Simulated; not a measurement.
# Au2Br6Cs2, PBE: a self-consistent calculation at fixed positions

Program: an electronic-structure code (development build), plane waves with its own PAW datasets. The cell is strained, with displaced atoms. It was generated, and needn't be a real material.

## Input

Lengths are in Å, energies in eV and positions fractional. Keys for the starting density, mixing and convergence are left out.

```yaml
crystal:
  lattice:
    - [-0.02162, 7.668039, 0.091285]
    - [7.609454, -0.02162, 0.012085]
    - [3.785111, 3.756692, -5.635123]
  atoms:
    - { symbol: Au, position: [0.990019, 0.998841, 0.004181] }
    - { symbol: Au, position: [0.485496, 0.497963, 0.013025] }
    - { symbol: Br, position: [0.214216, 0.227883, 0.008524] }
    - { symbol: Br, position: [0.240199, 0.762532, 0.013558] }
    - { symbol: Br, position: [0.793103, 0.785183, 0.972296] }
    - { symbol: Br, position: [0.791643, 0.236515, 0.980812] }
    - { symbol: Br, position: [0.694252, 0.717685, 0.559859] }
    - { symbol: Br, position: [0.297843, 0.29604, 0.40123] }
    - { symbol: Cs, position: [0.749793, 0.239071, 0.510736] }
    - { symbol: Cs, position: [0.233369, 0.733621, 0.522779] }
kpoints:
  mp_grid: { grid: [3, 3, 3], shift: [0.5, 0.5, 0.0] }
magnetization:
  spin_polarized: false
scf:
  occupations: { method: fermi_dirac }
  lower_state_search: "off"
hamiltonian:
  pseudopotentials: { kind: paw }
  xc: pbe
basis:
  ecutwfc: 420
```

## Result

- Free energy: -54347.4823 eV per cell, -5434.7482 eV per atom (its zero depends on the PAW datasets)
- Energy extrapolated to zero smearing: -54347.4813 eV per cell
- Valence electrons: 98
- k-points at the start of the run: 14
- Spin: not polarised

Electrons near each atom are the smooth valence density's integral over a sphere (radii in Å: Au 1.40, Br 1.40, Cs 1.40). The spheres may overlap, only waves up to 11 Å⁻¹ are summed, and the values aren't ionic charges.

| Atom | Electrons |
|---|---|
| Au 1 | 17.97 |
| Au 2 | 17.96 |
| Br 3 | 6.11 |
| Br 4 | 6.06 |
| Br 5 | 6.16 |
| Br 6 | 6.16 |
| Br 7 | 6.08 |
| Br 8 | 6.35 |
| Cs 9 | 6.68 |
| Cs 10 | 6.68 |

Long-wave Fourier components of the smooth valence density, as its integral over the cell times exp(-iG·r), in electrons:

| h k l | d, Å | Re | Im |
|---|---|---|---|
| 1 0 0 | 6.427 | 1.68 | -0.79 |
| 0 1 0 | 6.333 | -0.08 | -0.04 |
| 0 1 1 | 6.315 | -0.28 | 0.65 |
| 1 0 1 | 6.288 | 0.01 | 0.13 |
| 0 0 1 | 5.686 | 32.2 | -0.75 |
| 1 -1 0 | 5.416 | 30.9 | 4.54 |
| 1 1 1 | 5.385 | 31.0 | 0.95 |
| 1 -1 -1 | 3.950 | 30.4 | 5.05 |
| 1 1 0 | 3.947 | 30.7 | 3.54 |
| 1 -1 1 | 3.894 | 29.4 | -0.99 |
| 1 1 2 | 3.873 | 29.4 | -3.89 |
| 2 0 1 | 3.833 | 28.9 | 5.47 |
| 0 2 1 | 3.805 | 28.7 | -0.07 |
| 1 0 -1 | 3.430 | 8.96 | -2.17 |

This state isn't known to be the ground state.
